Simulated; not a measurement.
# Li4Cu4O12, PBE +U: a self-consistent calculation at fixed positions

Program: an electronic-structure code (development build), plane waves with its own PAW datasets. The cell is a known structure type with other elements put in, at an estimated volume. It was generated, and needn't be a real material.

## Input

Lengths are in Å, energies in eV and positions fractional. Keys for the starting density, mixing and convergence are left out.

```yaml
crystal:
  lattice:
    - [0.0, 8.72586173, 0.0]
    - [-2.51894355, 1.45431062, 4.52004379]
    - [2.51894355, 1.45431062, 4.52004379]
  atoms:
    - { symbol: Li, position: [0.34895, 0.95315, 0.95315] }
    - { symbol: Li, position: [0.84895, 0.45315, 0.45315] }
    - { symbol: Li, position: [0.09895, 0.70315, 0.70315] }
    - { symbol: Li, position: [0.59895, 0.20315, 0.20315] }
    - { symbol: Cu, position: [0.4904, 0.5288, 0.5288] }
    - { symbol: Cu, position: [0.9904, 0.0288, 0.0288] }
    - { symbol: Cu, position: [0.2404, 0.2788, 0.2788] }
    - { symbol: Cu, position: [0.7404, 0.7788, 0.7788] }
    - { symbol: O, position: [0.12975, 0.24855, 0.00135] }
    - { symbol: O, position: [0.62975, 0.74855, 0.50135] }
    - { symbol: O, position: [0.31085, 0.82025, 0.42965] }
    - { symbol: O, position: [0.81085, 0.32025, 0.92965] }
    - { symbol: O, position: [0.43445, 0.30605, 0.94385] }
    - { symbol: O, position: [0.93445, 0.80605, 0.44385] }
    - { symbol: O, position: [0.18445, 0.69385, 0.05605] }
    - { symbol: O, position: [0.68445, 0.19385, 0.55605] }
    - { symbol: O, position: [0.37975, 0.25135, 0.49855] }
    - { symbol: O, position: [0.87975, 0.75135, 0.99855] }
    - { symbol: O, position: [0.06085, 0.17965, 0.57025] }
    - { symbol: O, position: [0.56085, 0.67965, 0.07025] }
kpoints:
  mp_grid: { grid: [2, 4, 4], shift: [0.0, 0.5, 0.5] }
magnetization:
  spin_polarized: true
scf:
  occupations: { method: fermi_dirac }
hamiltonian:
  pseudopotentials: { kind: paw }
  xc: pbe
  hubbard:
    projectors: all-electron-ortho-atomic
    sites: [{ species: Cu, l: d, u_eff: 4.97 }]
basis:
  ecutwfc: 420
```

## Result

- Free energy: -34100.5670 eV per cell, -1705.0283 eV per atom (its zero depends on the PAW datasets)
- Energy extrapolated to zero smearing: -34100.3088 eV per cell
- Valence electrons: 160
- k-points at the start of the run: 12
- Spin: collinear
- Total spin moment of the cell: about -6.9 μB

Electrons near each atom are the smooth valence density's integral over a sphere (radii in Å: Li 1.40, Cu 1.40, O 0.95). The spheres may overlap, only waves up to 11 Å⁻¹ are summed, and the values aren't ionic charges. The spin moments are the program's own, from other spheres that don't overlap.

| Atom | Electrons | Spin moment, μB |
|---|---|---|
| Li 1 | 3.36 | 0.00 |
| Li 2 | 3.36 | 0.00 |
| Li 3 | 3.36 | 0.00 |
| Li 4 | 3.36 | 0.00 |
| Cu 5 | 19.63 | -0.23 |
| Cu 6 | 19.63 | -0.23 |
| Cu 7 | 19.63 | -0.23 |
| Cu 8 | 19.63 | -0.23 |
| O 9 | 5.47 | -0.43 |
| O 10 | 5.47 | -0.43 |
| O 11 | 5.47 | -0.43 |
| O 12 | 5.47 | -0.43 |
| O 13 | 5.47 | -0.43 |
| O 14 | 5.47 | -0.43 |
| O 15 | 5.47 | -0.43 |
| O 16 | 5.47 | -0.43 |
| O 17 | 5.47 | -0.43 |
| O 18 | 5.47 | -0.43 |
| O 19 | 5.47 | -0.43 |
| O 20 | 5.47 | -0.43 |

Long-wave Fourier components of the smooth valence density, as its integral over the cell times exp(-iG·r), in electrons:

| h k l | d, Å | Re | Im |
|---|---|---|---|
| 1 0 -1 | 3.669 | 61.9 | 7.76 |
| 1 -1 0 | 3.669 | 61.9 | 7.76 |
| 2 1 1 | 3.669 | 61.9 | -7.76 |
| 1 1 2 | 2.677 | 43.0 | -30.5 |
| 1 2 1 | 2.677 | 43.0 | -30.5 |
| 2 -1 -1 | 2.677 | 43.0 | 30.5 |
| 0 1 -1 | 2.519 | 38.0 | 0.00 |
| 3 0 1 | 2.519 | 38.0 | 0.00 |
| 3 1 0 | 2.519 | 38.0 | 0.00 |
| 0 2 2 | 2.260 | -1.73 | -26.9 |
| 0 0 2 | 2.200 | 31.9 | -0.03 |
| 0 2 0 | 2.200 | -31.9 | 0.03 |
| 3 1 2 | 2.200 | -31.9 | 0.03 |
| 3 2 1 | 2.200 | 31.9 | -0.03 |

This state isn't known to be the ground state.
